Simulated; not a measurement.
# Mn3Rh3As3, PBE with spin-orbit coupling: a self-consistent calculation at fixed positions

Program: an electronic-structure code (development build), plane waves with its own PAW datasets. The cell is strained, with displaced atoms. It was generated, and needn't be a real material.

## Input

Lengths are in Å, energies in eV and positions fractional. Keys for the starting density, mixing and convergence are left out.

```yaml
crystal:
  lattice:
    - [6.630155, 0.037126, -0.055757]
    - [-3.282925, 5.645476, -0.001555]
    - [-0.031947, -0.019473, 3.74595]
  atoms:
    - { symbol: Mn, position: [0.585989, 0.000785, 0.470126] }
    - { symbol: Mn, position: [0.440925, 0.432969, 0.476902] }
    - { symbol: Mn, position: [0.996196, 0.582558, 0.509606] }
    - { symbol: Rh, position: [0.256954, 0.008989, 0.994176] }
    - { symbol: Rh, position: [0.771655, 0.763023, 0.01162] }
    - { symbol: Rh, position: [0.009272, 0.257642, 0.995382] }
    - { symbol: As, position: [0.003253, 0.004336, 0.501777] }
    - { symbol: As, position: [0.337274, 0.659517, 0.009834] }
    - { symbol: As, position: [0.659626, 0.337365, 0.985466] }
kpoints:
  mp_grid: { grid: [3, 3, 5], shift: [0.0, 0.0, 0.0] }
magnetization:
  noncollinear: true
  spin_orbit: true
scf:
  occupations: { method: fermi_dirac }
hamiltonian:
  pseudopotentials: { kind: paw_fr }
  xc: pbe
basis:
  ecutwfc: 420
```

## Result

- Free energy: -45478.3907 eV per cell, -5053.1545 eV per atom (its zero depends on the PAW datasets)
- Energy extrapolated to zero smearing: -45478.0584 eV per cell
- Valence electrons: 141
- k-points at the start of the run: 23
- Spin: spinor wavefunctions, with every site's spin moment under 0.01 μB

Electrons near each atom are the smooth valence density's integral over a sphere (radii in Å: Mn 1.40, Rh 1.40, As 1.40). The spheres may overlap, only waves up to 11 Å⁻¹ are summed, and the values aren't ionic charges.

| Atom | Electrons |
|---|---|
| Mn 1 | 14.17 |
| Mn 2 | 14.25 |
| Mn 3 | 14.17 |
| Rh 4 | 16.38 |
| Rh 5 | 16.43 |
| Rh 6 | 16.38 |
| As 7 | 14.56 |
| As 8 | 14.25 |
| As 9 | 14.30 |

Long-wave Fourier components of the smooth valence density, as the integral over the cell of the density times exp(-iG·r), in electrons:

| h k l | d, Å | Re | Im |
|---|---|---|---|
| 1 0 0 | 5.749 | 4.82 | 0.96 |
| 1 -1 0 | 5.694 | 7.15 | -1.47 |
| 0 1 0 | 5.663 | 4.03 | -0.27 |
| 0 0 1 | 3.745 | 14.1 | -2.83 |
| 2 -1 0 | 3.315 | 8.68 | 4.29 |
| 1 1 0 | 3.297 | 6.79 | -1.84 |
| 1 -2 0 | 3.265 | 7.31 | -3.16 |
| 1 0 -1 | 3.167 | -1.25 | -6.51 |
| 1 -1 -1 | 3.143 | -3.17 | 1.26 |
| 0 1 -1 | 3.139 | -2.89 | -0.55 |
| 1 -1 1 | 3.116 | 2.30 | -1.17 |
| 1 0 1 | 3.110 | -0.56 | 1.45 |
| 0 1 1 | 3.109 | 0.18 | -2.25 |
| 2 0 0 | 2.875 | 13.5 | 0.34 |

A later search on this cell and these settings reached a state 441 meV per atom lower, so the state above isn't the ground state.
